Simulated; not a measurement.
# B6Y, PBE: a self-consistent calculation at fixed positions

Program: an electronic-structure code (development build), plane waves with its own PAW datasets. The cell is a known structure type with other elements put in, then strained and with its atoms displaced. It was generated, and needn't be a real material.

## Input

Lengths are in Å, energies in eV and positions fractional. Keys for the starting density, mixing and convergence are left out.

```yaml
crystal:
  lattice:
    - [4.020785, 0.005704, 0.007056]
    - [0.005704, 4.036464, 0.006756]
    - [0.007056, 0.006756, 4.067493]
  atoms:
    - { symbol: B, position: [0.228456, 0.49222, 0.488781] }
    - { symbol: B, position: [0.503339, 0.194336, 0.498989] }
    - { symbol: B, position: [0.793174, 0.507629, 0.501466] }
    - { symbol: B, position: [0.509441, 0.790961, 0.4873] }
    - { symbol: B, position: [0.492237, 0.493612, 0.183749] }
    - { symbol: B, position: [0.512459, 0.492619, 0.792889] }
    - { symbol: "Y", position: [0.01087, 0.003947, 0.991036] }
kpoints:
  mp_grid: { grid: [5, 5, 5], shift: [0.0, 0.0, 0.5] }
magnetization:
  spin_polarized: false
scf:
  occupations: { method: fermi_dirac, width: 0.0108 }
  lower_state_search: "off"
hamiltonian:
  pseudopotentials: { kind: paw }
  xc: pbe
basis:
  ecutwfc: 420
```

## Result

- Free energy: -4786.3888 eV per cell, -683.7698 eV per atom (its zero depends on the PAW datasets)
- Energy extrapolated to zero smearing: -4786.3886 eV per cell
- Valence electrons: 29
- k-points at the start of the run: 63
- Spin: not polarised

Electrons near each atom are the smooth valence density's integral over a sphere (radii in Å: B 1.15, Y 1.40). The spheres may overlap, only waves up to 11 Å⁻¹ are summed, and the values aren't ionic charges.

| Atom | Electrons |
|---|---|
| B 1 | 3.90 |
| B 2 | 3.81 |
| B 3 | 3.78 |
| B 4 | 3.89 |
| B 5 | 3.79 |
| B 6 | 3.90 |
| Y 7 | 8.76 |

Long-wave Fourier components of the smooth valence density, as its integral over the cell times exp(-iG·r), in electrons:

| h k l | d, Å | Re | Im |
|---|---|---|---|
| 0 0 1 | 4.067 | 0.17 | 0.20 |
| 0 1 0 | 4.036 | 0.05 | -0.29 |
| 1 0 0 | 4.021 | -0.33 | -0.32 |
| 0 1 1 | 2.870 | 5.99 | 0.04 |
| 1 0 1 | 2.865 | 5.87 | -0.09 |
| 0 1 -1 | 2.860 | 5.73 | -0.46 |
| 1 0 -1 | 2.854 | 6.33 | -0.70 |
| 1 1 0 | 2.853 | 6.00 | -0.34 |
| 1 -1 0 | 2.845 | 6.35 | -0.25 |
| 1 1 1 | 2.341 | 5.55 | -0.05 |
| 1 -1 1 | 2.331 | 5.39 | 0.01 |
| 1 -1 -1 | 2.331 | 4.81 | -0.54 |
| 1 1 -1 | 2.330 | 5.21 | -0.65 |
| 0 0 2 | 2.034 | 4.44 | 0.37 |

This state isn't known to be the ground state.
